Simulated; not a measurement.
# Ca3In7Ag2, a composed functional: a self-consistent calculation at fixed positions

Program: an electronic-structure code (development build), plane waves with its own PAW datasets. The cell is a known structure type with other elements put in, then strained and with its atoms displaced. It was generated, and needn't be a real material.

## Input

Lengths are in Å, energies in eV and positions fractional. Keys for the starting density, mixing and convergence are left out.

```yaml
crystal:
  lattice:
    - [3.111229, 5.242518, -0.129155]
    - [-3.01376, 5.186245, -0.036652]
    - [-0.179619, -3.628515, 9.743252]
  atoms:
    - { symbol: Ca, position: [0.137161, 0.111354, 0.44369] }
    - { symbol: Ca, position: [0.863995, 0.832777, 0.574482] }
    - { symbol: In, position: [0.564702, 0.583264, 0.246617] }
    - { symbol: In, position: [0.141561, 0.57632, 0.241209] }
    - { symbol: In, position: [0.570081, 0.112535, 0.263431] }
    - { symbol: In, position: [0.943917, 0.415298, 0.755166] }
    - { symbol: In, position: [0.419936, 0.406058, 0.744039] }
    - { symbol: In, position: [0.416267, 0.912787, 0.755233] }
    - { symbol: In, position: [0.504282, 0.496127, 0.514037] }
    - { symbol: Ca, position: [0.025215, 0.95231, 0.007595] }
    - { symbol: Ag, position: [0.346598, 0.328207, 0.993142] }
    - { symbol: Ag, position: [0.669016, 0.64493, 0.995224] }
kpoints:
  mp_grid: { grid: [4, 4, 2], shift: [0.5, 0.0, 0.5] }
magnetization:
  spin_polarized: false
scf:
  occupations: { method: fermi_dirac }
  lower_state_search: "off"
hamiltonian:
  pseudopotentials: { kind: paw }
  xc: { exchange: r2scan, correlation: pbe }
basis:
  ecutwfc: 500
```

## Result

- Free energy: -59955.0639 eV per cell, -4996.2553 eV per atom (its zero depends on the PAW datasets)
- Energy extrapolated to zero smearing: -59954.9817 eV per cell
- Valence electrons: 159
- k-points at the start of the run: 16
- Spin: not polarised

Electrons near each atom are the smooth valence density's integral over a sphere (radii in Å: Ca 1.40, In 1.40, Ag 1.40). The spheres may overlap, only waves up to 11 Å⁻¹ are summed, and the values aren't ionic charges.

| Atom | Electrons |
|---|---|
| Ca 1 | 8.38 |
| Ca 2 | 8.36 |
| In 3 | 11.55 |
| In 4 | 11.57 |
| In 5 | 11.50 |
| In 6 | 11.50 |
| In 7 | 11.52 |
| In 8 | 11.51 |
| In 9 | 11.54 |
| Ca 10 | 8.26 |
| Ag 11 | 18.07 |
| Ag 12 | 17.99 |

Long-wave Fourier components of the smooth valence density, as its integral over the cell times exp(-iG·r), in electrons:

| h k l | d, Å | Re | Im |
|---|---|---|---|
| 0 0 1 | 9.681 | 16.7 | 2.97 |
| 1 0 0 | 5.195 | -31.3 | -6.40 |
| 0 1 0 | 5.164 | -30.5 | -0.12 |
| 1 1 -1 | 5.158 | -28.1 | 7.90 |
| 1 0 -1 | 5.065 | -9.76 | -3.64 |
| 0 1 -1 | 4.912 | -14.5 | 1.50 |
| 1 1 0 | 4.857 | -5.18 | 3.45 |
| 0 0 2 | 4.840 | -1.53 | -0.63 |
| 1 1 -2 | 4.298 | -2.11 | -0.82 |
| 0 1 1 | 4.268 | -5.22 | 0.24 |
| 1 0 1 | 4.208 | -4.42 | 1.60 |
| 1 0 -2 | 4.008 | 0.10 | 6.63 |
| 0 1 -2 | 3.871 | -5.34 | -0.86 |
| 1 1 1 | 3.820 | -1.71 | -6.83 |

This state isn't known to be the ground state.
